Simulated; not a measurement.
# O8TaRb3, RPBE: a self-consistent calculation at fixed positions

Program: an electronic-structure code (development build), plane waves with its own PAW datasets. The cell is a slab in vacuum. It was generated, and needn't be a real material.

## Input

Lengths are in Å, energies in eV and positions fractional. Keys for the starting density, mixing and convergence are left out.

```yaml
crystal:
  lattice:
    - [6.196788, 0.0, 0.0]
    - [-0.927454, -10.456879, 0.0]
    - [0.0, 0.0, 19.50251634]
  atoms:
    - { symbol: O, position: [0.117405, 0.009185, 0.53733591] }
    - { symbol: O, position: [0.635187, 0.095861, 0.43584119] }
    - { symbol: O, position: [0.793139, 0.364232, 0.56415881] }
    - { symbol: O, position: [0.682117, 0.707963, 0.54550579] }
    - { symbol: Ta, position: [0.948899, 0.066345, 0.44761729] }
    - { symbol: Rb, position: [0.311687, 0.792382, 0.51979508] }
    - { symbol: O, position: [0.025137, 0.118338, 0.5503705] }
    - { symbol: O, position: [0.64077, 0.979353, 0.47037363] }
    - { symbol: O, position: [0.679934, 0.410503, 0.50676739] }
    - { symbol: O, position: [0.896514, 0.673136, 0.55551095] }
    - { symbol: Rb, position: [0.480591, 0.160981, 0.55630833] }
    - { symbol: Rb, position: [0.134901, 0.426905, 0.48139754] }
kpoints:
  mp_grid: { grid: [3, 2, 1], shift: [0.0, 0.0, 0.0] }
magnetization:
  spin_polarized: false
scf:
  occupations: { method: methfessel_paxton, width: 0.1134 }
  lower_state_search: "off"
hamiltonian:
  pseudopotentials: { kind: paw }
  xc: rpbe
efield:
  axis: 3
  dipole_correction: true
basis:
  ecutwfc: 420
```

## Result

- Free energy: -24306.3959 eV per cell, -2025.5330 eV per atom (its zero depends on the PAW datasets)
- Energy extrapolated to zero smearing: -24306.3908 eV per cell
- Valence electrons: 88
- k-points at the start of the run: 4
- Spin: not polarised

Electrons near each atom are the smooth valence density's integral over a sphere (radii in Å: O 0.95, Ta 1.40, Rb 1.40). The spheres may overlap, only waves up to 11 Å⁻¹ are summed, and the values aren't ionic charges.

| Atom | Electrons |
|---|---|
| O 1 | 5.85 |
| O 2 | 5.78 |
| O 3 | 5.57 |
| O 4 | 5.55 |
| Ta 5 | 11.11 |
| Rb 6 | 7.48 |
| O 7 | 5.80 |
| O 8 | 5.74 |
| O 9 | 5.56 |
| O 10 | 5.54 |
| Rb 11 | 7.51 |
| Rb 12 | 7.46 |

Long-wave Fourier components of the smooth valence density, as the integral over the cell of the density times exp(-iG·r), in electrons:

| h k l | d, Å | Re | Im |
|---|---|---|---|
| 0 0 1 | 19.503 | -83.3 | 5.17 |
| 0 1 0 | 10.457 | 17.8 | -11.1 |
| 0 0 2 | 9.751 | 70.2 | -9.70 |
| 0 1 1 | 9.216 | -18.5 | 5.55 |
| 0 1 -1 | 9.216 | -14.4 | 14.5 |
| 0 1 2 | 7.132 | 16.4 | 0.76 |
| 0 1 -2 | 7.132 | 8.85 | -14.9 |
| 0 0 3 | 6.501 | -51.8 | 12.9 |
| 1 0 0 | 6.173 | 8.76 | 13.9 |
| 1 0 1 | 5.885 | -8.08 | -12.9 |
| 1 0 -1 | 5.885 | -8.24 | -12.5 |
| 1 -1 0 | 5.534 | -2.52 | 0.89 |
| 0 1 3 | 5.521 | -12.5 | -6.31 |
| 0 1 -3 | 5.521 | -2.25 | 12.5 |

This state isn't known to be the ground state.
